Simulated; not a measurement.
# Cs4F12Co2, PBE +U: a self-consistent calculation at fixed positions

Program: an electronic-structure code (development build), plane waves with its own PAW datasets. The cell is strained, with displaced atoms. It was generated, and needn't be a real material.

## Input

Lengths are in Å, energies in eV and positions fractional. Keys for the starting density, mixing and convergence are left out.

```yaml
crystal:
  lattice:
    - [-4.667903, 8.862583, 4.602454]
    - [4.425728, 0.035174, 4.289932]
    - [4.537561, 4.40445, -0.076659]
  atoms:
    - { symbol: Cs, position: [0.131059, 0.401434, 0.202894] }
    - { symbol: Cs, position: [0.621078, 0.913134, 0.240855] }
    - { symbol: Cs, position: [0.369675, 0.109168, 0.762218] }
    - { symbol: Cs, position: [0.88341, 0.642844, 0.733874] }
    - { symbol: F, position: [0.391811, 0.5473, 0.195599] }
    - { symbol: F, position: [0.90876, 0.06819, 0.196749] }
    - { symbol: F, position: [0.106864, 0.893531, 0.219645] }
    - { symbol: F, position: [0.605262, 0.432699, 0.205662] }
    - { symbol: F, position: [0.108947, 0.898644, 0.777593] }
    - { symbol: F, position: [0.60491, 0.432402, 0.776699] }
    - { symbol: F, position: [0.419722, 0.616648, 0.752043] }
    - { symbol: F, position: [0.913986, 0.115793, 0.772923] }
    - { symbol: F, position: [0.092763, 0.322739, 0.78838] }
    - { symbol: F, position: [0.581257, 0.809684, 0.820001] }
    - { symbol: F, position: [0.404214, 0.167539, 0.234976] }
    - { symbol: F, position: [0.886153, 0.691941, 0.214078] }
    - { symbol: Co, position: [0.01417, 0.006829, 0.016978], spin: 3.0 }
    - { symbol: Co, position: [0.514545, 0.442361, 0.033036], spin: 3.0 }
kpoints:
  mp_grid: { grid: [2, 4, 4], shift: [0.5, 0.5, 0.5] }
magnetization:
  spin_polarized: true
scf:
  occupations: { method: fermi_dirac }
hamiltonian:
  pseudopotentials: { kind: paw }
  xc: pbe
  hubbard:
    sites: [{ species: Co, l: d, u_eff: 6.27 }]
    projectors: all-electron-ortho-atomic
basis:
  ecutwfc: 420
```

## Result

- Free energy: -42632.8021 eV per cell, -2368.4890 eV per atom (its zero depends on the PAW datasets)
- Energy extrapolated to zero smearing: -42632.7944 eV per cell
- Valence electrons: 154
- k-points at the start of the run: 16
- Spin: collinear
- Total spin moment of the cell: about 2.0 μB

Electrons near each atom are the smooth valence density's integral over a sphere (radii in Å: Cs 1.40, F 0.96, Co 1.39). The spheres may overlap, only waves up to 11 Å⁻¹ are summed, and the values aren't ionic charges. The spin moments are the program's own, from other spheres that don't overlap.

| Atom | Electrons | Spin moment, μB |
|---|---|---|
| Cs 1 | 6.71 | 0.00 |
| Cs 2 | 6.71 | 0.00 |
| Cs 3 | 6.70 | 0.00 |
| Cs 4 | 6.70 | 0.00 |
| F 5 | 6.68 | -0.05 |
| F 6 | 6.83 | 0.00 |
| F 7 | 6.74 | -0.01 |
| F 8 | 6.79 | 0.00 |
| F 9 | 6.64 | -0.05 |
| F 10 | 6.74 | 0.01 |
| F 11 | 6.62 | -0.13 |
| F 12 | 6.62 | -0.11 |
| F 13 | 6.70 | -0.04 |
| F 14 | 6.64 | -0.10 |
| F 15 | 6.74 | -0.02 |
| F 16 | 6.63 | -0.10 |
| Co 17 | 18.84 | 1.12 |
| Co 18 | 19.06 | 1.11 |

Long-wave Fourier components of the smooth valence density, as the integral over the cell of the density times exp(-iG·r), in electrons:

| h k l | d, Å | Re | Im |
|---|---|---|---|
| 1 0 0 | 10.525 | -0.47 | -1.22 |
| 0 1 1 | 5.372 | -1.79 | -5.40 |
| 1 0 1 | 5.326 | 1.11 | 2.06 |
| 2 0 0 | 5.262 | 55.1 | -6.03 |
| 0 1 0 | 5.227 | 0.67 | -2.75 |
| 0 0 1 | 5.191 | 48.0 | -3.89 |
| 1 1 1 | 5.078 | 53.1 | -1.30 |
| 1 -1 0 | 5.022 | 50.3 | -7.82 |
| 1 -1 -1 | 4.537 | 38.3 | 2.89 |
| 2 0 1 | 4.409 | 34.4 | -7.99 |
| 1 1 0 | 4.401 | 34.9 | 0.15 |
| 1 0 -1 | 4.188 | -0.55 | -1.86 |
| 2 -1 0 | 4.058 | 1.58 | 7.15 |
| 2 1 1 | 4.050 | -3.59 | -5.92 |

This state isn't known to be the ground state.
